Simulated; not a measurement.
# C6Sc2Cr6, r2SCAN: a self-consistent calculation at fixed positions

Program: an electronic-structure code (development build), plane waves with its own PAW datasets. The cell is a known structure type with other elements put in, then strained and with its atoms displaced. It was generated, and needn't be a real material.

## Input

Lengths are in Å, energies in eV and positions fractional. Keys for the starting density, mixing and convergence are left out.

```yaml
crystal:
  lattice:
    - [3.209059, 0.075964, -0.01536]
    - [-1.538743, 2.686753, 0.032316]
    - [-0.076805, 0.142245, 16.368245]
  atoms:
    - { symbol: C, position: [0.338526, 0.670299, 0.251972] }
    - { symbol: C, position: [0.662191, 0.323945, 0.751279] }
    - { symbol: C, position: [0.329575, 0.677833, 0.58838] }
    - { symbol: C, position: [0.672646, 0.34431, 0.087888] }
    - { symbol: C, position: [0.342058, 0.653256, 0.907034] }
    - { symbol: C, position: [0.656668, 0.32785, 0.411869] }
    - { symbol: Sc, position: [0.001734, 0.010409, 0.00074] }
    - { symbol: Sc, position: [0.997695, 0.008998, 0.500945] }
    - { symbol: Cr, position: [0.331063, 0.652583, 0.130619] }
    - { symbol: Cr, position: [0.645926, 0.315924, 0.62724] }
    - { symbol: Cr, position: [0.318939, 0.650381, 0.372904] }
    - { symbol: Cr, position: [0.667909, 0.325359, 0.870579] }
    - { symbol: Cr, position: [0.315755, 0.670043, 0.753402] }
    - { symbol: Cr, position: [0.65693, 0.331131, 0.248763] }
kpoints:
  mp_grid: { grid: [6, 7, 2], shift: [0.0, 0.5, 0.5] }
magnetization:
  spin_polarized: false
scf:
  occupations: { method: fermi_dirac }
  lower_state_search: "off"
hamiltonian:
  pseudopotentials: { kind: paw }
  xc: r2scan
basis:
  ecutwfc: 500
```

## Result

- Free energy: -26088.4734 eV per cell, -1863.4624 eV per atom (its zero depends on the PAW datasets)
- Energy extrapolated to zero smearing: -26088.2876 eV per cell
- Valence electrons: 130
- k-points at the start of the run: 42
- Spin: not polarised

Electrons near each atom are the smooth valence density's integral over a sphere (radii in Å: C 1.06, Sc 1.40, Cr 1.40). The spheres may overlap, only waves up to 11 Å⁻¹ are summed, and the values aren't ionic charges.

| Atom | Electrons |
|---|---|
| C 1 | 4.44 |
| C 2 | 4.41 |
| C 3 | 4.07 |
| C 4 | 4.03 |
| C 5 | 4.07 |
| C 6 | 4.05 |
| Sc 7 | 10.03 |
| Sc 8 | 10.11 |
| Cr 9 | 14.38 |
| Cr 10 | 14.40 |
| Cr 11 | 14.43 |
| Cr 12 | 14.56 |
| Cr 13 | 14.59 |
| Cr 14 | 14.61 |

Long-wave Fourier components of the smooth valence density, as its integral over the cell times exp(-iG·r), in electrons:

| h k l | d, Å | Re | Im |
|---|---|---|---|
| 0 0 1 | 16.366 | -0.03 | 0.06 |
| 0 0 2 | 8.183 | -9.49 | 0.40 |
| 0 0 3 | 5.455 | -2.19 | 0.20 |
| 0 0 4 | 4.091 | -7.55 | -1.07 |
| 0 0 5 | 3.273 | 2.69 | -0.24 |
| 1 0 0 | 2.822 | -21.8 | -1.75 |
| 1 0 1 | 2.782 | -6.05 | 0.83 |
| 1 0 -1 | 2.781 | 6.73 | 0.63 |
| 0 0 6 | 2.728 | -14.0 | 0.14 |
| 0 1 0 | 2.722 | -21.0 | -2.27 |
| 1 -1 0 | 2.707 | -21.1 | 0.42 |
| 0 1 1 | 2.693 | 5.67 | 2.15 |
| 1 -1 -1 | 2.678 | -6.74 | 2.58 |
| 0 1 -1 | 2.677 | -6.97 | -1.96 |

This state isn't known to be the ground state.
